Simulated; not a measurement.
# Sr4H4Br4, a composed functional: a self-consistent calculation at fixed positions

Program: an electronic-structure code (development build), plane waves with its own PAW datasets. The cell is strained, with displaced atoms. It was generated, and needn't be a real material.

## Input

Lengths are in Å, energies in eV and positions fractional. Keys for the starting density, mixing and convergence are left out.

```yaml
crystal:
  lattice:
    - [8.409819, -0.014864, 0.130257]
    - [-0.007432, 4.070165, 0.09569]
    - [0.111609, 0.163982, 7.138189]
  atoms:
    - { symbol: Sr, position: [0.00926, 0.500965, 0.158749] }
    - { symbol: Sr, position: [0.501219, 0.473015, 0.164743] }
    - { symbol: Sr, position: [0.234844, 0.988625, 0.846032] }
    - { symbol: Sr, position: [0.785845, 0.987232, 0.836774] }
    - { symbol: H, position: [0.005896, 0.998174, 0.994636] }
    - { symbol: H, position: [0.489068, 0.04841, 0.973658] }
    - { symbol: H, position: [0.224608, 0.468684, 0.015281] }
    - { symbol: H, position: [0.707961, 0.492816, 0.999782] }
    - { symbol: Br, position: [0.981524, 0.490418, 0.702959] }
    - { symbol: Br, position: [0.534675, 0.428216, 0.714164] }
    - { symbol: Br, position: [0.253717, 0.978282, 0.376062] }
    - { symbol: Br, position: [0.797775, 0.058909, 0.295511] }
kpoints:
  mp_grid: { grid: [2, 5, 3], shift: [0.0, 0.5, 0.5] }
magnetization:
  spin_polarized: false
scf:
  occupations: { method: fermi_dirac }
  lower_state_search: "off"
hamiltonian:
  pseudopotentials: { kind: paw }
  xc: { exchange: { rpbe: 0.67, slater: 0.33 }, correlation: pbe }
basis:
  ecutwfc: 420
```

## Result

- Free energy: -25061.5552 eV per cell, -2088.4629 eV per atom (its zero depends on the PAW datasets)
- Energy extrapolated to zero smearing: -25061.5552 eV per cell
- Valence electrons: 72
- k-points at the start of the run: 16
- Spin: not polarised

Electrons near each atom are the smooth valence density's integral over a sphere (radii in Å: Sr 1.40, H 0.66, Br 1.40). The spheres may overlap, only waves up to 11 Å⁻¹ are summed, and the values aren't ionic charges.

| Atom | Electrons |
|---|---|
| Sr 1 | 8.20 |
| Sr 2 | 8.09 |
| Sr 3 | 8.10 |
| Sr 4 | 8.19 |
| H 5 | 0.72 |
| H 6 | 0.65 |
| H 7 | 0.70 |
| H 8 | 0.68 |
| Br 9 | 6.22 |
| Br 10 | 6.14 |
| Br 11 | 6.09 |
| Br 12 | 6.19 |

Long-wave Fourier components of the smooth valence density, as the integral over the cell of the density times exp(-iG·r), in electrons:

| h k l | d, Å | Re | Im |
|---|---|---|---|
| 1 0 0 | 8.407 | 4.44 | 1.10 |
| 0 0 1 | 7.130 | 12.9 | 1.55 |
| 1 0 1 | 5.523 | -0.42 | 1.73 |
| 1 0 -1 | 5.356 | 1.83 | 0.72 |
| 2 0 0 | 4.203 | 1.12 | 1.96 |
| 0 1 0 | 4.067 | 0.15 | -3.73 |
| 2 0 1 | 3.671 | 3.25 | -6.45 |
| 1 -1 0 | 3.668 | 0.34 | -3.94 |
| 1 1 0 | 3.654 | 4.52 | 0.82 |
| 0 1 1 | 3.606 | -2.27 | 5.98 |
| 2 0 -1 | 3.572 | 0.90 | 4.35 |
| 0 0 2 | 3.565 | -15.5 | 2.40 |
| 0 1 -1 | 3.464 | -0.96 | -5.95 |
| 1 1 1 | 3.328 | 0.86 | 1.09 |

This state isn't known to be the ground state.
